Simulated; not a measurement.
# KZn4As3, PBE: a self-consistent calculation at fixed positions

Program: an electronic-structure code (development build), plane waves with its own PAW datasets. The cell is a known structure type with other elements put in, at an estimated volume. It was generated, and needn't be a real material.

## Input

Lengths are in Å, energies in eV and positions fractional. Keys for the starting density, mixing and convergence are left out.

```yaml
crystal:
  lattice:
    - [4.153921, 0.0, 0.0]
    - [-2.07696, 3.597402, 0.0]
    - [0.0, -2.398265, 11.700341]
  atoms:
    - { symbol: K, position: [0.5, 0.0, 0.5] }
    - { symbol: Zn, position: [0.30324, 0.60648, 0.90972] }
    - { symbol: Zn, position: [0.69676, 0.39352, 0.09028] }
    - { symbol: Zn, position: [0.08656, 0.17312, 0.25968] }
    - { symbol: Zn, position: [0.91344, 0.82688, 0.74032] }
    - { symbol: As, position: [0.23407, 0.46814, 0.70221] }
    - { symbol: As, position: [0.76593, 0.53186, 0.29779] }
    - { symbol: As, position: [0.0, 0.0, 0.0] }
kpoints:
  mp_grid: { grid: [5, 5, 2], shift: [0.0, 0.0, 0.5] }
magnetization:
  spin_polarized: false
scf:
  occupations: { method: fermi_dirac, width: 0.0294 }
  lower_state_search: "off"
hamiltonian:
  pseudopotentials: { kind: paw }
  xc: pbe
basis:
  ecutwfc: 420
```

## Result

- Free energy: -29384.4432 eV per cell, -3673.0554 eV per atom (its zero depends on the PAW datasets)
- Energy extrapolated to zero smearing: -29384.4423 eV per cell
- Valence electrons: 102
- k-points at the start of the run: 15
- Spin: not polarised

Electrons near each atom are the smooth valence density's integral over a sphere (radii in Å: K 1.40, Zn 1.40, As 1.40). The spheres may overlap, only waves up to 11 Å⁻¹ are summed, and the values aren't ionic charges.

| Atom | Electrons |
|---|---|
| K 1 | 7.82 |
| Zn 2 | 11.28 |
| Zn 3 | 11.28 |
| Zn 4 | 11.36 |
| Zn 5 | 11.36 |
| As 6 | 14.28 |
| As 7 | 14.28 |
| As 8 | 14.19 |

Long-wave Fourier components of the smooth valence density, as its integral over the cell times exp(-iG·r), in electrons:

| h k l | d, Å | Re | Im |
|---|---|---|---|
| 0 0 1 | 11.700 | 15.6 | 0.00 |
| 0 0 2 | 5.850 | -13.7 | 0.00 |
| 0 0 3 | 3.900 | 25.0 | 0.00 |
| 0 1 -1 | 3.579 | 17.3 | 0.00 |
| 1 0 0 | 3.579 | 17.3 | 0.00 |
| 1 -1 0 | 3.579 | 17.3 | 0.00 |
| 0 1 0 | 3.524 | -10.8 | 0.00 |
| 1 0 -1 | 3.524 | -10.8 | 0.00 |
| 1 -1 1 | 3.524 | -10.8 | 0.00 |
| 0 1 -2 | 3.329 | 30.2 | 0.00 |
| 1 0 1 | 3.329 | 30.2 | 0.00 |
| 1 -1 -1 | 3.329 | 30.2 | 0.00 |
| 0 1 1 | 3.201 | -17.9 | 0.00 |
| 1 -1 2 | 3.201 | -17.9 | 0.00 |

This state isn't known to be the ground state.
